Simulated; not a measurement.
# Na4HgP2, a composed functional: a self-consistent calculation at fixed positions

Program: an electronic-structure code (development build), plane waves with its own PAW datasets. The cell is strained, with displaced atoms. It was generated, and needn't be a real material.

## Input

Lengths are in Å, energies in eV and positions fractional. Keys for the starting density, mixing and convergence are left out.

```yaml
crystal:
  lattice:
    - [5.106318, 0.047332, -0.044755]
    - [-2.512168, 4.364489, 0.038317]
    - [-0.103132, -2.89426, 8.687422]
  atoms:
    - { symbol: Na, position: [0.228644, 0.438433, 0.628666] }
    - { symbol: Na, position: [0.833867, 0.60459, 0.373525] }
    - { symbol: Hg, position: [0.015128, 0.016678, 0.001831] }
    - { symbol: P, position: [0.143324, 0.23037, 0.306639] }
    - { symbol: P, position: [0.878045, 0.786382, 0.721797] }
    - { symbol: Na, position: [0.37791, 0.808128, 0.205003] }
    - { symbol: Na, position: [0.604476, 0.212104, 0.788522] }
kpoints:
  mp_grid: { grid: [4, 4, 2], shift: [0.5, 0.5, 0.5] }
magnetization:
  spin_polarized: false
scf:
  occupations: { method: fermi_dirac }
  lower_state_search: "off"
hamiltonian:
  pseudopotentials: { kind: paw }
  xc: { exchange: { slater: 0.34, rpw86: 0.66 }, correlation: lyp }
basis:
  ecutwfc: 420
```

## Result

- Free energy: -21154.3314 eV per cell, -3022.0473 eV per atom (its zero depends on the PAW datasets)
- Energy extrapolated to zero smearing: -21154.3303 eV per cell
- Valence electrons: 66
- k-points at the start of the run: 16
- Spin: not polarised

Electrons near each atom are the smooth valence density's integral over a sphere (radii in Å: Na 1.40, Hg 1.40, P 1.39). The spheres may overlap, only waves up to 11 Å⁻¹ are summed, and the values aren't ionic charges.

| Atom | Electrons |
|---|---|
| Na 1 | 8.29 |
| Na 2 | 8.28 |
| Hg 3 | 18.59 |
| P 4 | 4.29 |
| P 5 | 4.38 |
| Na 6 | 8.26 |
| Na 7 | 8.28 |

Long-wave Fourier components of the smooth valence density, as its integral over the cell times exp(-iG·r), in electrons:

| h k l | d, Å | Re | Im |
|---|---|---|---|
| 0 0 1 | 8.697 | 8.88 | 0.14 |
| 1 0 0 | 4.377 | 13.5 | -3.37 |
| 0 0 2 | 4.348 | -3.55 | 0.17 |
| 1 -1 0 | 4.330 | 11.4 | -1.60 |
| 0 1 -1 | 4.322 | 12.5 | -0.65 |
| 1 0 -1 | 4.226 | 12.1 | 1.55 |
| 0 1 0 | 4.168 | 8.05 | -0.21 |
| 1 -1 1 | 4.127 | 9.00 | 1.21 |
| 1 -1 -1 | 3.667 | 8.33 | -1.46 |
| 1 0 1 | 3.656 | 4.22 | -3.00 |
| 0 1 -2 | 3.628 | 7.98 | -1.41 |
| 1 0 -2 | 3.405 | 35.8 | -3.65 |
| 0 1 1 | 3.371 | 36.1 | -3.45 |
| 1 -1 2 | 3.323 | 36.2 | 1.86 |

This state isn't known to be the ground state.
